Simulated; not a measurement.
# I2N2Ca4, PBE: a self-consistent calculation at fixed positions

Program: an electronic-structure code (development build), plane waves with its own PAW datasets. The cell is disordered. It was generated, and needn't be a real material.

## Input

Lengths are in Å, energies in eV and positions fractional. Keys for the starting density, mixing and convergence are left out.

```yaml
crystal:
  lattice:
    - [6.666283, -0.170062, -0.420108]
    - [0.269168, 6.869996, -0.749942]
    - [-1.613454, -1.053935, 6.654038]
  atoms:
    - { symbol: I, position: [0.885036, 0.458645, 0.755078] }
    - { symbol: I, position: [0.540209, 0.131925, 0.411329] }
    - { symbol: "N", position: [0.745586, 0.100526, 0.804594] }
    - { symbol: "N", position: [0.979738, 0.870649, 0.88934] }
    - { symbol: Ca, position: [0.292994, 0.13253, 0.812153] }
    - { symbol: Ca, position: [0.845367, 0.399401, 0.227927] }
    - { symbol: Ca, position: [0.361797, 0.677455, 0.09084] }
    - { symbol: Ca, position: [0.376275, 0.599861, 0.575606] }
kpoints:
  mp_grid: { grid: [3, 3, 3], shift: [0.0, 0.0, 0.0] }
magnetization:
  spin_polarized: false
scf:
  occupations: { method: cold, width: 0.0366 }
  lower_state_search: "off"
hamiltonian:
  pseudopotentials: { kind: paw }
  xc: pbe
basis:
  ecutwfc: 420
```

## Result

- Free energy: -23055.8531 eV per cell, -2881.9816 eV per atom (its zero depends on the PAW datasets)
- Energy extrapolated to zero smearing: -23055.8530 eV per cell
- Valence electrons: 84
- k-points at the start of the run: 14
- Spin: not polarised

Electrons near each atom are the smooth valence density's integral over a sphere (radii in Å: I 1.40, N 1.02, Ca 1.40). The spheres may overlap, only waves up to 11 Å⁻¹ are summed, and the values aren't ionic charges.

| Atom | Electrons |
|---|---|
| I 1 | 15.03 |
| I 2 | 15.06 |
| N 3 | 4.26 |
| N 4 | 4.22 |
| Ca 5 | 8.25 |
| Ca 6 | 8.27 |
| Ca 7 | 8.33 |
| Ca 8 | 8.32 |

Long-wave Fourier components of the smooth valence density, as the integral over the cell of the density times exp(-iG·r), in electrons:

| h k l | d, Å | Re | Im |
|---|---|---|---|
| 0 1 0 | 6.658 | -8.95 | -13.0 |
| 0 0 1 | 6.386 | -2.91 | 13.2 |
| 1 0 0 | 6.385 | -7.62 | 5.49 |
| 0 1 -1 | 5.393 | -1.98 | 12.5 |
| 1 0 -1 | 5.374 | 15.5 | -17.4 |
| 1 -1 0 | 4.755 | -27.5 | -7.40 |
| 1 1 -1 | 4.596 | -0.99 | -4.30 |
| 1 1 0 | 4.475 | -0.42 | -3.07 |
| 0 1 1 | 4.090 | -0.10 | 5.44 |
| 1 0 1 | 3.969 | 13.9 | 10.4 |
| 1 -1 -1 | 3.862 | 3.37 | -4.19 |
| 1 -1 1 | 3.767 | 10.9 | 6.78 |
| 0 2 -1 | 3.345 | -4.27 | -0.67 |
| 0 2 0 | 3.329 | 9.12 | -15.8 |

This state isn't known to be the ground state.
